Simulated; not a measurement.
# Si4O8, PBEsol: a self-consistent calculation at fixed positions

Program: an electronic-structure code (development build), plane waves with its own PAW datasets. The cell matches entry 9016249 of the Crystallography Open Database, at 1.014 times its volume per atom.

## Input

Lengths are in Å, energies in eV and positions fractional. Keys for the starting density, mixing and convergence are left out.

```yaml
crystal:
  lattice:
    - [4.62086546, 0.0, 0.0]
    - [0.0, 4.62086546, 0.0]
    - [0.0, 0.0, 6.15914444]
  atoms:
    - { symbol: Si, position: [0.3396, 0.3396, 0.0] }
    - { symbol: Si, position: [0.1604, 0.8396, 0.25] }
    - { symbol: Si, position: [0.6604, 0.6604, 0.5] }
    - { symbol: Si, position: [0.8396, 0.1604, 0.75] }
    - { symbol: O, position: [0.2238, 0.18, 0.2164] }
    - { symbol: O, position: [0.32, 0.7238, 0.4664] }
    - { symbol: O, position: [0.7762, 0.82, 0.7164] }
    - { symbol: O, position: [0.68, 0.2762, 0.9664] }
    - { symbol: O, position: [0.7238, 0.32, 0.5336] }
    - { symbol: O, position: [0.82, 0.7762, 0.2836] }
    - { symbol: O, position: [0.2762, 0.68, 0.0336] }
    - { symbol: O, position: [0.18, 0.2238, 0.7836] }
kpoints:
  mp_grid: { grid: [4, 4, 3], shift: [0.5, 0.5, 0.0] }
magnetization:
  spin_polarized: false
scf:
  occupations: { method: gaussian, width: 0.0152 }
  lower_state_search: "off"
hamiltonian:
  pseudopotentials: { kind: paw }
  xc: pbesol
basis:
  ecutwfc: 420
```

## Result

- Free energy: -6985.6175 eV per cell, -582.1348 eV per atom (its zero depends on the PAW datasets)
- Energy extrapolated to zero smearing: -6985.6175 eV per cell
- Valence electrons: 64
- k-points at the start of the run: 6
- Spin: not polarised

Electrons near each atom are the smooth valence density's integral over a sphere (radii in Å: Si 1.40, O 0.95). The spheres may overlap, only waves up to 11 Å⁻¹ are summed, and the values aren't ionic charges.

| Atom | Electrons |
|---|---|
| Si 1 | 7.47 |
| Si 2 | 7.47 |
| Si 3 | 7.47 |
| Si 4 | 7.47 |
| O 5 | 5.98 |
| O 6 | 5.98 |
| O 7 | 5.98 |
| O 8 | 5.98 |
| O 9 | 5.98 |
| O 10 | 5.98 |
| O 11 | 5.98 |
| O 12 | 5.98 |

Long-wave Fourier components of the smooth valence density, as its integral over the cell times exp(-iG·r), in electrons:

| h k l | d, Å | Re | Im |
|---|---|---|---|
| 0 1 1 | 3.696 | 7.21 | -7.21 |
| 0 1 -1 | 3.696 | -7.21 | -7.21 |
| 1 0 1 | 3.696 | -7.21 | -7.21 |
| 1 0 -1 | 3.696 | 7.21 | -7.21 |
| 1 1 0 | 3.267 | 3.76 | 0.00 |
| 1 -1 0 | 3.267 | 3.76 | 0.00 |
| 1 1 1 | 2.886 | 0.00 | 3.96 |
| 1 1 -1 | 2.886 | 0.00 | 3.96 |
| 1 -1 1 | 2.886 | -3.96 | 0.00 |
| 1 -1 -1 | 2.886 | 3.96 | 0.00 |
| 0 1 2 | 2.563 | -9.93 | 0.00 |
| 0 1 -2 | 2.563 | -9.93 | 0.00 |
| 1 0 2 | 2.563 | -9.93 | 0.00 |
| 1 0 -2 | 2.563 | -9.93 | 0.00 |

This state isn't known to be the ground state.
